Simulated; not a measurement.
# YAu3, r2SCAN: a self-consistent calculation at fixed positions

Program: an electronic-structure code (development build), plane waves with its own PAW datasets. The cell is a known structure type with other elements put in, at an estimated volume, with no exact symmetry. It was generated, and needn't be a real material.

## Input

Lengths are in Å, energies in eV and positions fractional. Keys for the starting density, mixing and convergence are left out.

```yaml
crystal:
  lattice:
    - [4.49737104, 0.00117976, -0.03070704]
    - [0.00117976, 4.49912197, 0.01201694]
    - [-0.03070704, 0.01201694, 4.46578145]
  atoms:
    - { symbol: "Y", position: [0.944723, 0.990626, 0.990544] }
    - { symbol: Au, position: [0.007611, 0.508343, 0.467514] }
    - { symbol: Au, position: [0.524417, 0.025642, 0.460113] }
    - { symbol: Au, position: [0.463591, 0.491423, 0.002272] }
kpoints:
  mp_grid: { grid: [4, 4, 4], shift: [0.0, 0.5, 0.5] }
magnetization:
  spin_polarized: false
scf:
  occupations: { method: fermi_dirac }
  lower_state_search: "off"
hamiltonian:
  pseudopotentials: { kind: paw }
  xc: r2scan
basis:
  ecutwfc: 500
```

## Result

- Free energy: -43352.1164 eV per cell, -10838.0291 eV per atom (its zero depends on the PAW datasets)
- Energy extrapolated to zero smearing: -43352.0743 eV per cell
- Valence electrons: 68
- k-points at the start of the run: 32
- Spin: not polarised

Electrons near each atom are the smooth valence density's integral over a sphere (radii in Å: Y 1.40, Au 1.40). The spheres may overlap, only waves up to 11 Å⁻¹ are summed, and the values aren't ionic charges.

| Atom | Electrons |
|---|---|
| Y 1 | 8.72 |
| Au 2 | 17.79 |
| Au 3 | 17.81 |
| Au 4 | 17.79 |

Long-wave Fourier components of the smooth valence density, as its integral over the cell times exp(-iG·r), in electrons:

| h k l | d, Å | Re | Im |
|---|---|---|---|
| 0 1 0 | 4.499 | -8.01 | -2.00 |
| 1 0 0 | 4.497 | -7.70 | 0.74 |
| 0 0 1 | 4.465 | -7.06 | -6.63 |
| 1 0 -1 | 3.191 | -7.33 | -3.19 |
| 1 1 0 | 3.182 | -7.09 | 10.7 |
| 1 -1 0 | 3.180 | -7.24 | 3.61 |
| 0 1 1 | 3.178 | -6.96 | 0.85 |
| 0 1 -1 | 3.161 | -6.16 | 0.96 |
| 1 0 1 | 3.147 | -6.85 | -1.23 |
| 1 -1 -1 | 2.607 | 34.1 | -1.61 |
| 1 1 -1 | 2.598 | 32.0 | -4.06 |
| 1 1 1 | 2.584 | 33.7 | 5.03 |
| 1 -1 1 | 2.574 | 33.5 | 7.72 |
| 0 2 0 | 2.249 | 28.4 | -2.23 |

This state isn't known to be the ground state.
